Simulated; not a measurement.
# AuI2, PBE: a self-consistent calculation at fixed positions

Program: an electronic-structure code (development build), plane waves with its own PAW datasets. The system is an isolated atom, molecule or cluster in a periodic box.

## Input

Lengths are in Å, energies in eV and positions fractional. Keys for the starting density, mixing and convergence are left out.

```yaml
crystal:
  lattice:
    - [14.180049, 0.0, 0.0]
    - [0.0, 11.818323, 0.0]
    - [0.0, 0.0, 15.312009]
  atoms:
    - { symbol: Au, position: [0.500757443, 0.501670052, 0.500811641] }
    - { symbol: I, position: [0.612827855, 0.535456914, 0.641450041] }
    - { symbol: I, position: [0.387172145, 0.464543086, 0.358549959] }
kpoints:
  mp_grid: { grid: [1, 1, 1], shift: [0.0, 0.0, 0.0] }
magnetization:
  spin_polarized: true
scf:
  occupations: { method: fermi_dirac }
hamiltonian:
  pseudopotentials: { kind: paw }
  xc: pbe
basis:
  ecutwfc: 420
```

## Result

- Free energy: -28174.2107 eV per cell, -9391.4036 eV per atom (its zero depends on the PAW datasets)
- Energy extrapolated to zero smearing: -28174.1152 eV per cell
- Valence electrons: 53
- k-points at the start of the run: 1
- Spin: collinear
- Total spin moment of the cell: about 0.7 μB

Electrons near each atom are the smooth valence density's integral over a sphere (radii in Å: Au 1.40, I 1.40). The spheres may overlap, only waves up to 11 Å⁻¹ are summed, and the values aren't ionic charges. The spin moments are the program's own, from other spheres that don't overlap.

| Atom | Electrons | Spin moment, μB |
|---|---|---|
| Au 1 | 17.62 | 0.13 |
| I 2 | 14.97 | 0.16 |
| I 3 | 14.96 | 0.17 |

Long-wave Fourier components of the smooth valence density, as its integral over the cell times exp(-iG·r), in electrons:

| h k l | d, Å | Re | Im |
|---|---|---|---|
| 0 0 1 | 15.312 | -39.5 | 0.09 |
| 1 0 0 | 14.180 | -43.6 | 0.09 |
| 0 1 0 | 11.818 | -50.2 | 0.19 |
| 1 0 1 | 10.404 | 17.3 | -0.18 |
| 1 0 -1 | 10.404 | 49.9 | 0.01 |
| 0 1 1 | 9.356 | 32.1 | -0.28 |
| 0 1 -1 | 9.356 | 43.0 | -0.10 |
| 1 1 0 | 9.079 | 36.8 | -0.27 |
| 1 -1 0 | 9.079 | 46.0 | 0.10 |
| 1 1 1 | 7.809 | -9.90 | 0.35 |
| 1 1 -1 | 7.809 | -48.5 | 0.18 |
| 1 -1 1 | 7.809 | -23.6 | -0.01 |
| 1 -1 -1 | 7.809 | -46.0 | -0.19 |
| 0 0 2 | 7.656 | 11.2 | -0.18 |

This state isn't known to be the ground state.
